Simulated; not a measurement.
# Ga3Rh2CoDy3, r2SCAN: a self-consistent calculation at fixed positions

Program: an electronic-structure code (development build), plane waves with its own PAW datasets. The cell is a crystal's, with a point defect. It was generated, and needn't be a real material.

## Input

Lengths are in Å, energies in eV and positions fractional. Keys for the starting density, mixing and convergence are left out.

```yaml
crystal:
  lattice:
    - [7.073941, -0.127171, -0.017571]
    - [-3.647104, 6.4402, 0.031849]
    - [-0.009129, 0.013836, 3.806873]
  atoms:
    - { symbol: Ga, position: [0.2419, 0.002931, 0.065269] }
    - { symbol: Ga, position: [0.694504, 0.701189, 0.015546] }
    - { symbol: Ga, position: [0.034871, 0.239427, 0.022155] }
    - { symbol: Rh, position: [0.980801, 0.971381, 0.485919] }
    - { symbol: Co, position: [0.338004, 0.728924, 0.960327] }
    - { symbol: Rh, position: [0.68294, 0.353892, 0.029425] }
    - { symbol: Dy, position: [0.61383, 0.004333, 0.478219] }
    - { symbol: Dy, position: [0.409833, 0.409752, 0.404473] }
    - { symbol: Dy, position: [0.02005, 0.57575, 0.470211] }
kpoints:
  mp_grid: { grid: [3, 3, 5], shift: [0.5, 0.5, 0.5] }
magnetization:
  spin_polarized: false
scf:
  occupations: { method: fermi_dirac, width: 0.0268 }
  lower_state_search: standard
hamiltonian:
  pseudopotentials: { kind: paw }
  xc: r2scan
basis:
  ecutwfc: 500
```

## Result

- Free energy: -61176.8485 eV per cell, -6797.4276 eV per atom (its zero depends on the PAW datasets)
- Energy extrapolated to zero smearing: -61176.7980 eV per cell
- Valence electrons: 150
- k-points at the start of the run: 23
- Spin: not polarised

Electrons near each atom are the smooth valence density's integral over a sphere (radii in Å: Ga 1.40, Rh 1.40, Co 1.39, Dy 1.40). The spheres may overlap, only waves up to 11 Å⁻¹ are summed, and the values aren't ionic charges.

| Atom | Electrons |
|---|---|
| Ga 1 | 12.22 |
| Ga 2 | 12.23 |
| Ga 3 | 12.13 |
| Rh 4 | 16.42 |
| Co 5 | 16.70 |
| Rh 6 | 16.41 |
| Dy 7 | 17.96 |
| Dy 8 | 18.06 |
| Dy 9 | 17.97 |

Long-wave Fourier components of the smooth valence density, as its integral over the cell times exp(-iG·r), in electrons:

| h k l | d, Å | Re | Im |
|---|---|---|---|
| 0 1 0 | 6.373 | -0.27 | 3.70 |
| 1 -1 0 | 6.278 | -0.88 | 0.89 |
| 1 0 0 | 6.093 | -2.03 | -1.12 |
| 0 0 1 | 3.807 | 2.28 | -19.6 |
| 1 -2 0 | 3.700 | 9.62 | 19.4 |
| 1 1 0 | 3.587 | 11.1 | -0.36 |
| 2 -1 0 | 3.535 | 5.21 | -3.52 |
| 0 1 1 | 3.279 | -14.0 | 4.38 |
| 1 -1 -1 | 3.266 | 3.63 | 3.59 |
| 0 1 -1 | 3.258 | 2.50 | -1.65 |
| 1 -1 1 | 3.244 | -8.69 | -12.2 |
| 1 0 -1 | 3.229 | -8.53 | -7.15 |
| 1 0 1 | 3.228 | -11.5 | -2.71 |
| 0 2 0 | 3.187 | 13.7 | 4.97 |

This state isn't known to be the ground state.
